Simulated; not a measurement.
# In8Sr4As8, a composed functional: a self-consistent calculation at fixed positions

Program: an electronic-structure code (development build), plane waves with its own PAW datasets. The cell is disordered. It was generated, and needn't be a real material.

## Input

Lengths are in Å, energies in eV and positions fractional. Keys for the starting density, mixing and convergence are left out.

```yaml
crystal:
  lattice:
    - [8.235424, 1.522543, 1.092171]
    - [0.232015, 8.740324, -0.271921]
    - [0.392052, 0.033592, 8.319069]
  atoms:
    - { symbol: In, position: [0.170616, 0.355441, 0.981223] }
    - { symbol: In, position: [0.785292, 0.370661, 0.159322] }
    - { symbol: In, position: [0.994172, 0.102929, 0.898272] }
    - { symbol: In, position: [0.003359, 0.603437, 0.521988] }
    - { symbol: In, position: [0.442121, 0.341383, 0.339284] }
    - { symbol: In, position: [0.497682, 0.648025, 0.159112] }
    - { symbol: In, position: [0.84056, 0.43116, 0.798503] }
    - { symbol: In, position: [0.898319, 0.155039, 0.414798] }
    - { symbol: Sr, position: [0.229577, 0.877673, 0.465704] }
    - { symbol: Sr, position: [0.685936, 0.996635, 0.163662] }
    - { symbol: Sr, position: [0.607339, 0.601982, 0.530711] }
    - { symbol: Sr, position: [0.110094, 0.746119, 0.044932] }
    - { symbol: As, position: [0.36554, 0.911453, 0.806314] }
    - { symbol: As, position: [0.131946, 0.237409, 0.602704] }
    - { symbol: As, position: [0.668254, 0.75712, 0.866143] }
    - { symbol: As, position: [0.816756, 0.964072, 0.683826] }
    - { symbol: As, position: [0.281071, 0.473975, 0.66831] }
    - { symbol: As, position: [0.29256, 0.117654, 0.185438] }
    - { symbol: As, position: [0.490859, 0.437669, 0.887326] }
    - { symbol: As, position: [0.533031, 0.045466, 0.55247] }
kpoints:
  mp_grid: { grid: [3, 2, 3], shift: [0.5, 0.5, 0.0] }
magnetization:
  spin_polarized: false
scf:
  occupations: { method: fermi_dirac, width: 0.0688 }
  lower_state_search: "off"
hamiltonian:
  pseudopotentials: { kind: paw }
  xc: { exchange: { pbe: 0.51, slater: 0.49 }, correlation: pbesol }
basis:
  ecutwfc: 420
```

## Result

- Free energy: -96445.4247 eV per cell, -4822.2712 eV per atom (its zero depends on the PAW datasets)
- Energy extrapolated to zero smearing: -96445.3448 eV per cell
- Valence electrons: 264
- k-points at the start of the run: 9
- Spin: not polarised

Electrons near each atom are the smooth valence density's integral over a sphere (radii in Å: In 1.40, Sr 1.40, As 1.40). The spheres may overlap, only waves up to 11 Å⁻¹ are summed, and the values aren't ionic charges.

| Atom | Electrons |
|---|---|
| In 1 | 11.40 |
| In 2 | 11.44 |
| In 3 | 11.45 |
| In 4 | 11.37 |
| In 5 | 11.38 |
| In 6 | 11.45 |
| In 7 | 11.44 |
| In 8 | 11.37 |
| Sr 9 | 8.04 |
| Sr 10 | 8.02 |
| Sr 11 | 8.04 |
| Sr 12 | 7.97 |
| As 13 | 13.76 |
| As 14 | 13.85 |
| As 15 | 13.86 |
| As 16 | 13.80 |
| As 17 | 13.89 |
| As 18 | 13.78 |
| As 19 | 13.82 |
| As 20 | 13.74 |

Long-wave Fourier components of the smooth valence density, as the integral over the cell of the density times exp(-iG·r), in electrons:

| h k l | d, Å | Re | Im |
|---|---|---|---|
| 0 1 0 | 8.550 | -0.93 | -23.8 |
| 0 0 1 | 8.182 | -1.39 | 33.4 |
| 1 0 0 | 8.129 | -12.8 | -7.81 |
| 1 1 0 | 6.627 | -7.86 | -16.8 |
| 1 0 1 | 6.387 | -9.68 | 14.0 |
| 0 1 -1 | 6.109 | 1.79 | 9.09 |
| 0 1 1 | 5.732 | -26.0 | 4.61 |
| 1 1 1 | 5.426 | 9.17 | -35.9 |
| 1 -1 0 | 5.357 | 21.9 | 24.0 |
| 1 0 -1 | 5.298 | -5.25 | -7.28 |
| 1 1 -1 | 4.912 | 9.81 | -6.24 |
| 1 -1 1 | 4.856 | -11.3 | 8.45 |
| 0 2 0 | 4.275 | 24.1 | 7.46 |
| 1 -1 -1 | 4.183 | 39.5 | -9.40 |

This state isn't known to be the ground state.
